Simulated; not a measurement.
# I4SiCu, HSE06: a self-consistent calculation at fixed positions

Program: an electronic-structure code (development build), plane waves with its own PAW datasets. The cell is a known structure type with other elements put in, at an estimated volume. It was generated, and needn't be a real material.

## Input

Lengths are in Å, energies in eV and positions fractional. Keys for the starting density, mixing and convergence are left out.

```yaml
crystal:
  lattice:
    - [0.0, 6.17358, 0.0]
    - [6.17358, 0.0, 0.0]
    - [3.08679, 3.08679, -5.796365]
  atoms:
    - { symbol: I, position: [0.63705, 0.62495, 0.24778] }
    - { symbol: I, position: [0.37505, 0.88483, 0.75222] }
    - { symbol: I, position: [0.11517, 0.12727, 0.24778] }
    - { symbol: I, position: [0.87273, 0.36295, 0.75222] }
    - { symbol: Si, position: [0.75, 0.25, 0.5] }
    - { symbol: Cu, position: [0.5, 0.5, 0.0] }
kpoints:
  mp_grid: { grid: [2, 2, 2], shift: [0, 0, 0] }
magnetization:
  spin_polarized: false
scf:
  occupations: { method: fermi_dirac }
hamiltonian:
  pseudopotentials: { kind: paw }
  xc: hse06
basis:
  ecutwfc: 420
```

## Result

The hybrid ran on the mesh above. Its free energy and density were then corrected to a 4×4×3 mesh, by adding the change that a PBE run showed between the two meshes.

- Free energy: -37331.5593 eV per cell, -6221.9265 eV per atom (its zero depends on the PAW datasets)
- Valence electrons: 91
- k-points at the start of the run: 4
- Spin: not polarised

Electrons near each atom are the smooth valence density's integral over a sphere (radii in Å: I 1.40, Si 1.40, Cu 1.40). The spheres may overlap, only waves up to 11 Å⁻¹ are summed, and the values aren't ionic charges.

| Atom | Electrons |
|---|---|
| I 1 | 15.13 |
| I 2 | 15.13 |
| I 3 | 15.13 |
| I 4 | 15.13 |
| Si 5 | 3.13 |
| Cu 6 | 18.38 |

Long-wave Fourier components of the smooth valence density, as its integral over the cell times exp(-iG·r), in electrons:

| h k l | d, Å | Re | Im |
|---|---|---|---|
| 0 0 1 | 5.796 | 15.6 | 0.00 |
| 0 1 0 | 5.449 | -16.1 | -4.03 |
| 0 1 1 | 5.449 | -16.1 | 4.03 |
| 1 0 0 | 5.449 | -16.1 | 4.03 |
| 1 0 1 | 5.449 | -16.1 | -4.03 |
| 1 1 1 | 4.365 | 14.6 | 0.00 |
| 1 -1 0 | 4.365 | 14.6 | 0.00 |
| 1 1 0 | 3.487 | 16.9 | -45.4 |
| 1 1 2 | 3.487 | 16.9 | 45.4 |
| 1 -1 1 | 3.487 | 16.9 | -45.4 |
| 1 -1 -1 | 3.487 | 16.9 | 45.4 |
| 0 1 2 | 3.276 | -16.0 | 0.12 |
| 0 1 -1 | 3.276 | -16.0 | -0.12 |
| 1 0 2 | 3.276 | -16.0 | -0.12 |

This state isn't known to be the ground state.
